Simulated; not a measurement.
# Ga2MnCo, r2SCAN: a self-consistent calculation at fixed positions

Program: an electronic-structure code (development build), plane waves with its own PAW datasets. The cell is disordered. It was generated, and needn't be a real material.

## Input

Lengths are in Å, energies in eV and positions fractional. Keys for the starting density, mixing and convergence are left out.

```yaml
crystal:
  lattice:
    - [4.41815, 0.682102, -0.728063]
    - [0.169756, 2.930661, -1.464902]
    - [0.139934, 1.993336, 3.056187]
  atoms:
    - { symbol: Ga, position: [0.057115, 0.521419, 0.586476] }
    - { symbol: Ga, position: [0.303638, 0.158523, 0.130886] }
    - { symbol: Mn, position: [0.526021, 0.698688, 0.684319] }
    - { symbol: Co, position: [0.831696, 0.004079, 0.07483] }
kpoints:
  mp_grid: { grid: [4, 6, 5], shift: [0.0, 0.0, 0.5] }
magnetization:
  spin_polarized: false
scf:
  occupations: { method: fermi_dirac }
  lower_state_search: "off"
hamiltonian:
  pseudopotentials: { kind: paw }
  xc: r2scan
basis:
  ecutwfc: 500
```

## Result

- Free energy: -16613.1875 eV per cell, -4153.2969 eV per atom (its zero depends on the PAW datasets)
- Energy extrapolated to zero smearing: -16613.0877 eV per cell
- Valence electrons: 58
- k-points at the start of the run: 62
- Spin: not polarised

Electrons near each atom are the smooth valence density's integral over a sphere (radii in Å: Ga 1.40, Mn 1.40, Co 1.39). The spheres may overlap, only waves up to 11 Å⁻¹ are summed, and the values aren't ionic charges.

| Atom | Electrons |
|---|---|
| Ga 1 | 12.68 |
| Ga 2 | 12.73 |
| Mn 3 | 14.73 |
| Co 4 | 16.86 |

Long-wave Fourier components of the smooth valence density, as its integral over the cell times exp(-iG·r), in electrons:

| h k l | d, Å | Re | Im |
|---|---|---|---|
| 1 0 0 | 4.373 | 1.37 | 0.91 |
| 0 0 1 | 3.623 | 5.88 | 2.23 |
| 0 1 0 | 3.146 | 5.39 | 3.30 |
| 1 1 0 | 2.943 | -8.67 | 2.71 |
| 1 0 -1 | 2.856 | 1.45 | 11.3 |
| 1 0 1 | 2.728 | -0.85 | 0.49 |
| 0 1 1 | 2.536 | 7.61 | -24.8 |
| 1 1 1 | 2.385 | 14.1 | 8.18 |
| 1 -1 0 | 2.287 | 6.15 | 12.5 |
| 0 1 -1 | 2.242 | 32.1 | 5.46 |
| 1 1 -1 | 2.195 | -3.41 | 6.20 |
| 2 0 0 | 2.186 | 2.07 | 5.94 |
| 2 1 0 | 2.065 | -8.77 | 28.6 |
| 1 -1 -1 | 2.042 | 18.6 | 5.37 |

This state isn't known to be the ground state.
